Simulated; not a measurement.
# Tb4RhIr3, r2SCAN: a self-consistent calculation at fixed positions

Program: an electronic-structure code (development build), plane waves with its own PAW datasets. The cell is a crystal's, with a point defect. It was generated, and needn't be a real material.

## Input

Lengths are in Å, energies in eV and positions fractional. Keys for the starting density, mixing and convergence are left out.

```yaml
crystal:
  lattice:
    - [-2.782079, 5.457772, 2.803881]
    - [2.744848, -2.719849, 5.552456]
    - [2.789882, 2.739206, -0.012838]
  atoms:
    - { symbol: Tb, position: [0.009025, 0.003441, 0.002246] }
    - { symbol: Tb, position: [0.005888, 0.505302, 0.491655] }
    - { symbol: Tb, position: [0.485655, 0.736958, 0.757381] }
    - { symbol: Tb, position: [0.507935, 0.251989, 0.222262] }
    - { symbol: Rh, position: [0.247296, 0.366933, 0.872505] }
    - { symbol: Ir, position: [0.252437, 0.870301, 0.371144] }
    - { symbol: Ir, position: [0.762571, 0.127341, 0.610071] }
    - { symbol: Ir, position: [0.756105, 0.633203, 0.111815] }
kpoints:
  mp_grid: { grid: [3, 3, 5], shift: [0.5, 0.5, 0.0] }
magnetization:
  spin_polarized: false
scf:
  occupations: { method: fermi_dirac, width: 0.0175 }
hamiltonian:
  pseudopotentials: { kind: paw }
  xc: r2scan
basis:
  ecutwfc: 500
```

## Result

- Free energy: -82069.7378 eV per cell, -10258.7172 eV per atom (its zero depends on the PAW datasets)
- Energy extrapolated to zero smearing: -82069.7378 eV per cell
- Valence electrons: 144
- k-points at the start of the run: 23
- Spin: not polarised

Electrons near each atom are the smooth valence density's integral over a sphere (radii in Å: Tb 1.40, Rh 1.40, Ir 1.40). The spheres may overlap, only waves up to 11 Å⁻¹ are summed, and the values aren't ionic charges.

| Atom | Electrons |
|---|---|
| Tb 1 | 17.09 |
| Tb 2 | 17.05 |
| Tb 3 | 17.04 |
| Tb 4 | 16.99 |
| Rh 5 | 16.49 |
| Ir 6 | 16.23 |
| Ir 7 | 16.15 |
| Ir 8 | 16.16 |

Long-wave Fourier components of the smooth valence density, as its integral over the cell times exp(-iG·r), in electrons:

| h k l | d, Å | Re | Im |
|---|---|---|---|
| 0 1 0 | 6.678 | -1.07 | 0.17 |
| 1 0 0 | 6.402 | 1.86 | -2.47 |
| 1 -1 0 | 5.039 | 0.20 | 0.61 |
| 1 1 0 | 4.293 | 2.62 | -0.20 |
| 0 0 1 | 3.759 | 3.36 | -0.49 |
| 1 0 1 | 3.719 | -0.79 | -1.18 |
| 0 1 1 | 3.346 | 0.32 | -3.32 |
| 0 2 0 | 3.339 | -3.19 | -2.45 |
| 1 -1 1 | 3.312 | 1.93 | -0.50 |
| 0 1 -1 | 3.209 | 4.92 | 0.31 |
| 2 0 0 | 3.201 | 4.92 | 1.15 |
| 1 1 1 | 3.190 | 4.95 | 0.26 |
| 1 -2 0 | 3.175 | 5.20 | 0.60 |
| 2 -1 0 | 3.084 | 2.22 | 0.10 |

This state isn't known to be the ground state.
